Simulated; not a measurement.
# HO6Ba2Re, r2SCAN: a self-consistent calculation at fixed positions

Program: an electronic-structure code (development build), plane waves with its own PAW datasets. The cell is a known structure type with other elements put in, at an estimated volume. It was generated, and needn't be a real material.

## Input

Lengths are in Å, energies in eV and positions fractional. Keys for the starting density, mixing and convergence are left out.

```yaml
crystal:
  lattice:
    - [0.0, 3.975292, 3.975292]
    - [3.975292, 0.0, 3.975292]
    - [3.975292, 3.975292, 0.0]
  atoms:
    - { symbol: H, position: [0.5, 0.5, 0.5] }
    - { symbol: O, position: [0.75, 0.25, 0.25] }
    - { symbol: O, position: [0.25, 0.75, 0.25] }
    - { symbol: O, position: [0.25, 0.75, 0.75] }
    - { symbol: O, position: [0.75, 0.25, 0.75] }
    - { symbol: O, position: [0.25, 0.25, 0.75] }
    - { symbol: O, position: [0.75, 0.75, 0.25] }
    - { symbol: Ba, position: [0.25, 0.25, 0.25] }
    - { symbol: Ba, position: [0.75, 0.75, 0.75] }
    - { symbol: Re, position: [0.0, 0.0, 0.0] }
kpoints:
  mp_grid: { grid: [4, 4, 4], shift: [0.0, 0.0, 0.0] }
magnetization:
  spin_polarized: false
scf:
  occupations: { method: fermi_dirac }
  lower_state_search: "off"
hamiltonian:
  pseudopotentials: { kind: paw }
  xc: r2scan
basis:
  ecutwfc: 500
```

## Result

- Free energy: -26240.0021 eV per cell, -2624.0002 eV per atom (its zero depends on the PAW datasets)
- Energy extrapolated to zero smearing: -26240.0020 eV per cell
- Valence electrons: 72
- k-points at the start of the run: 8
- Spin: not polarised

Electrons near each atom are the smooth valence density's integral over a sphere (radii in Å: H 0.66, O 0.95, Ba 1.40, Re 1.40). The spheres may overlap, only waves up to 11 Å⁻¹ are summed, and the values aren't ionic charges.

| Atom | Electrons |
|---|---|
| H 1 | 0.26 |
| O 2 | 5.65 |
| O 3 | 5.65 |
| O 4 | 5.65 |
| O 5 | 5.65 |
| O 6 | 5.65 |
| O 7 | 5.65 |
| Ba 8 | 7.42 |
| Ba 9 | 7.42 |
| Re 10 | 14.08 |

Long-wave Fourier components of the smooth valence density, as its integral over the cell times exp(-iG·r), in electrons:

| h k l | d, Å | Re | Im |
|---|---|---|---|
| 0 0 1 | 4.590 | 10.3 | 0.00 |
| 0 1 0 | 4.590 | 10.3 | 0.00 |
| 1 0 0 | 4.590 | 10.3 | 0.00 |
| 1 1 1 | 4.590 | 10.3 | 0.00 |
| 0 1 1 | 3.975 | 10.5 | 0.00 |
| 1 0 1 | 3.975 | 10.5 | 0.00 |
| 1 1 0 | 3.975 | 10.5 | 0.00 |
| 0 1 -1 | 2.811 | 5.17 | 0.00 |
| 1 0 -1 | 2.811 | 5.17 | 0.00 |
| 1 1 2 | 2.811 | 5.17 | 0.00 |
| 1 2 1 | 2.811 | 5.17 | 0.00 |
| 1 -1 0 | 2.811 | 5.17 | 0.00 |
| 2 1 1 | 2.811 | 5.17 | 0.00 |
| 0 1 2 | 2.397 | 5.77 | 0.00 |

This state isn't known to be the ground state.
